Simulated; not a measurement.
# PdO2Ag2, a composed functional: a self-consistent calculation at fixed positions

Program: an electronic-structure code (development build), plane waves with its own PAW datasets. The cell matches entry 1509691 of the Crystallography Open Database, at 0.982 times its volume per atom.

## Input

Lengths are in Å, energies in eV and positions fractional. Keys for the starting density, mixing and convergence are left out.

```yaml
crystal:
  lattice:
    - [0.0, 2.989549, 0.0]
    - [4.527238, 0.0, 0.0]
    - [2.263619, 1.494774, -4.918428]
  atoms:
    - { symbol: Pd, position: [0.0, 0.0, 0.0], spin: 1.0 }
    - { symbol: O, position: [0.3627, 0.8627, 0.2746] }
    - { symbol: O, position: [0.6373, 0.1373, 0.7254] }
    - { symbol: Ag, position: [0.35758, 0.35758, 0.28484] }
    - { symbol: Ag, position: [0.64242, 0.64242, 0.71516] }
kpoints:
  mp_grid: { grid: [4, 3, 2], shift: [0, 0, 0] }
magnetization:
  spin_polarized: true
scf:
  occupations: { method: fermi_dirac }
hamiltonian:
  pseudopotentials: { kind: paw }
  xc: { preset: r2scan0, exx: 0.32 }
basis:
  ecutwfc: 500
```

## Result

The hybrid ran on the mesh above. Its free energy and density were then corrected to a 6×5×4 mesh, by adding the change that an r2SCAN run showed between the two meshes.

- Free energy: -23323.1771 eV per cell, -4664.6354 eV per atom (its zero depends on the PAW datasets)
- Valence electrons: 68
- k-points at the start of the run: 14
- Spin: collinear, with every site's spin moment under 0.01 μB

Electrons near each atom are the smooth valence density's integral over a sphere (radii in Å: Pd 1.40, O 0.95, Ag 1.40). The spheres may overlap, only waves up to 11 Å⁻¹ are summed, and the values aren't ionic charges.

| Atom | Electrons |
|---|---|
| Pd 1 | 17.70 |
| O 2 | 5.70 |
| O 3 | 5.70 |
| Ag 4 | 18.02 |
| Ag 5 | 18.02 |

Long-wave Fourier components of the smooth valence density, as its integral over the cell times exp(-iG·r), in electrons:

| h k l | d, Å | Re | Im |
|---|---|---|---|
| 0 0 1 | 4.918 | 6.39 | 0.00 |
| 0 1 0 | 4.113 | 1.77 | 0.00 |
| 0 1 1 | 4.113 | 1.77 | 0.00 |
| 1 0 0 | 2.860 | -9.76 | 0.00 |
| 1 0 1 | 2.860 | -9.76 | 0.00 |
| 0 1 2 | 2.656 | 24.1 | 0.00 |
| 0 1 -1 | 2.656 | 24.1 | 0.00 |
| 1 1 1 | 2.495 | 23.9 | 0.00 |
| 1 -1 0 | 2.495 | 23.9 | 0.00 |
| 0 0 2 | 2.459 | -17.0 | 0.00 |
| 0 2 1 | 2.264 | 35.4 | 0.00 |
| 1 1 0 | 2.225 | 5.55 | 0.00 |
| 1 1 2 | 2.225 | 5.55 | 0.00 |
| 1 -1 1 | 2.225 | 5.55 | 0.00 |

This state isn't known to be the ground state.
